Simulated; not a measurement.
# Ge2Cl6Rb2, r2SCAN: a self-consistent calculation at fixed positions

Program: an electronic-structure code (development build), plane waves with its own PAW datasets. The cell is strained, with displaced atoms. It was generated, and needn't be a real material.

## Input

Lengths are in Å, energies in eV and positions fractional. Keys for the starting density, mixing and convergence are left out.

```yaml
crystal:
  lattice:
    - [7.799532, 0.286159, -0.271197]
    - [0.248652, 7.073721, 0.117967]
    - [-1.78221, 0.036138, 5.227148]
  atoms:
    - { symbol: Ge, position: [0.121014, 0.249382, 0.067289] }
    - { symbol: Ge, position: [0.885468, 0.747276, 0.929858] }
    - { symbol: Cl, position: [0.128983, 0.256227, 0.66851] }
    - { symbol: Cl, position: [0.871588, 0.749102, 0.325254] }
    - { symbol: Cl, position: [0.321933, 0.008522, 0.18998] }
    - { symbol: Cl, position: [0.675468, 0.506881, 0.814741] }
    - { symbol: Cl, position: [0.672898, 0.990932, 0.805718] }
    - { symbol: Cl, position: [0.32263, 0.487598, 0.184423] }
    - { symbol: Rb, position: [0.702668, 0.248743, 0.324952] }
    - { symbol: Rb, position: [0.295954, 0.749786, 0.674666] }
kpoints:
  mp_grid: { grid: [3, 3, 4], shift: [0.5, 0.5, 0.5] }
magnetization:
  spin_polarized: false
scf:
  occupations: { method: fermi_dirac }
  lower_state_search: "off"
hamiltonian:
  pseudopotentials: { kind: paw }
  xc: r2scan
basis:
  ecutwfc: 500
```

## Result

- Free energy: -21677.4342 eV per cell, -2167.7434 eV per atom (its zero depends on the PAW datasets)
- Energy extrapolated to zero smearing: -21677.4342 eV per cell
- Valence electrons: 88
- k-points at the start of the run: 18
- Spin: not polarised

Electrons near each atom are the smooth valence density's integral over a sphere (radii in Å: Ge 1.40, Cl 1.28, Rb 1.40). The spheres may overlap, only waves up to 11 Å⁻¹ are summed, and the values aren't ionic charges.

| Atom | Electrons |
|---|---|
| Ge 1 | 13.03 |
| Ge 2 | 12.91 |
| Cl 3 | 6.28 |
| Cl 4 | 6.28 |
| Cl 5 | 6.32 |
| Cl 6 | 6.25 |
| Cl 7 | 6.29 |
| Cl 8 | 6.27 |
| Rb 9 | 7.47 |
| Rb 10 | 7.47 |

Long-wave Fourier components of the smooth valence density, as its integral over the cell times exp(-iG·r), in electrons:

| h k l | d, Å | Re | Im |
|---|---|---|---|
| 1 0 0 | 7.277 | 12.0 | -0.53 |
| 0 1 0 | 7.056 | -0.48 | -0.22 |
| 1 1 0 | 5.282 | -13.0 | 0.41 |
| 1 0 -1 | 5.167 | 17.1 | -0.40 |
| 0 0 1 | 5.159 | 18.8 | 0.16 |
| 1 -1 0 | 4.874 | 12.1 | -0.46 |
| 0 1 1 | 4.244 | -12.6 | -0.28 |
| 1 1 -1 | 4.205 | -17.9 | 0.03 |
| 1 -1 -1 | 4.133 | 18.3 | -0.17 |
| 0 1 -1 | 4.090 | 11.4 | 0.24 |
| 2 0 -1 | 3.649 | -5.10 | -0.52 |
| 1 0 1 | 3.641 | 3.58 | -0.34 |
| 2 0 0 | 3.639 | -17.4 | -0.42 |
| 0 2 0 | 3.528 | -22.3 | 0.08 |

This state isn't known to be the ground state.
